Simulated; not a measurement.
# O4K2Co3Pt2Cr, a composed functional: a self-consistent calculation at fixed positions

Program: an electronic-structure code (development build), plane waves with its own PAW datasets. The cell is a stack of two films. It was generated, and needn't be a real material.

## Input

Lengths are in Å, energies in eV and positions fractional. Keys for the starting density, mixing and convergence are left out.

```yaml
crystal:
  lattice:
    - [3.871464, -0.003629, 0.015207]
    - [-0.003594, 3.814322, 0.011146]
    - [0.050684, 0.037507, 12.735965]
  atoms:
    - { symbol: O, position: [0.368228, 0.537468, 0.500003] }
    - { symbol: O, position: [0.854625, 0.015734, 0.501885] }
    - { symbol: K, position: [0.900242, 0.531643, 0.291417] }
    - { symbol: K, position: [0.359839, 0.012776, 0.091168] }
    - { symbol: Co, position: [0.875935, 0.514174, 0.550803] }
    - { symbol: Co, position: [0.358454, 0.007733, 0.458743] }
    - { symbol: O, position: [0.856298, 0.542514, 0.077031] }
    - { symbol: O, position: [0.370511, 0.005937, 0.301151] }
    - { symbol: Co, position: [0.069447, 0.969234, 0.742805] }
    - { symbol: Pt, position: [0.136315, 0.453306, 0.891886] }
    - { symbol: Pt, position: [0.574409, 0.476244, 0.73886] }
    - { symbol: Cr, position: [0.618383, 0.964383, 0.897549] }
kpoints:
  mp_grid: { grid: [5, 5, 2], shift: [0.5, 0.5, 0.0] }
magnetization:
  spin_polarized: false
scf:
  occupations: { method: fermi_dirac }
  lower_state_search: "off"
hamiltonian:
  pseudopotentials: { kind: paw }
  xc:
    exchange: { pbe: { weight: 1.0, kappa: 0.725, mu: 0.2657 } }
    correlation: lyp
basis:
  ecutwfc: 420
```

## Result

- Free energy: -49347.0868 eV per cell, -4112.2572 eV per atom (its zero depends on the PAW datasets)
- Energy extrapolated to zero smearing: -49346.7992 eV per cell
- Valence electrons: 143
- k-points at the start of the run: 26
- Spin: not polarised

Electrons near each atom are the smooth valence density's integral over a sphere (radii in Å: O 0.95, K 1.40, Co 1.39, Pt 1.40, Cr 1.40). The spheres may overlap, only waves up to 11 Å⁻¹ are summed, and the values aren't ionic charges.

| Atom | Electrons |
|---|---|
| O 1 | 5.65 |
| O 2 | 5.63 |
| K 3 | 7.88 |
| K 4 | 7.95 |
| Co 5 | 16.71 |
| Co 6 | 16.94 |
| O 7 | 5.42 |
| O 8 | 5.49 |
| Co 9 | 16.39 |
| Pt 10 | 16.96 |
| Pt 11 | 16.93 |
| Cr 12 | 13.11 |

Long-wave Fourier components of the smooth valence density, as its integral over the cell times exp(-iG·r), in electrons:

| h k l | d, Å | Re | Im |
|---|---|---|---|
| 0 0 1 | 12.736 | -12.8 | 32.8 |
| 0 0 2 | 6.368 | 7.90 | 17.8 |
| 0 0 3 | 4.245 | -25.5 | -7.28 |
| 1 0 0 | 3.871 | 3.21 | -4.18 |
| 0 1 0 | 3.814 | -0.91 | 2.45 |
| 1 0 1 | 3.712 | -5.36 | 4.93 |
| 1 0 -1 | 3.696 | 4.04 | -7.55 |
| 0 1 1 | 3.660 | 0.18 | -9.98 |
| 0 1 -1 | 3.648 | -1.65 | 6.66 |
| 1 0 2 | 3.320 | 10.0 | -8.40 |
| 1 0 -2 | 3.296 | -15.8 | 7.25 |
| 0 1 2 | 3.281 | 2.74 | 11.8 |
| 0 1 -2 | 3.264 | -2.07 | -12.1 |
| 0 0 4 | 3.184 | 23.2 | -3.95 |

This state isn't known to be the ground state.
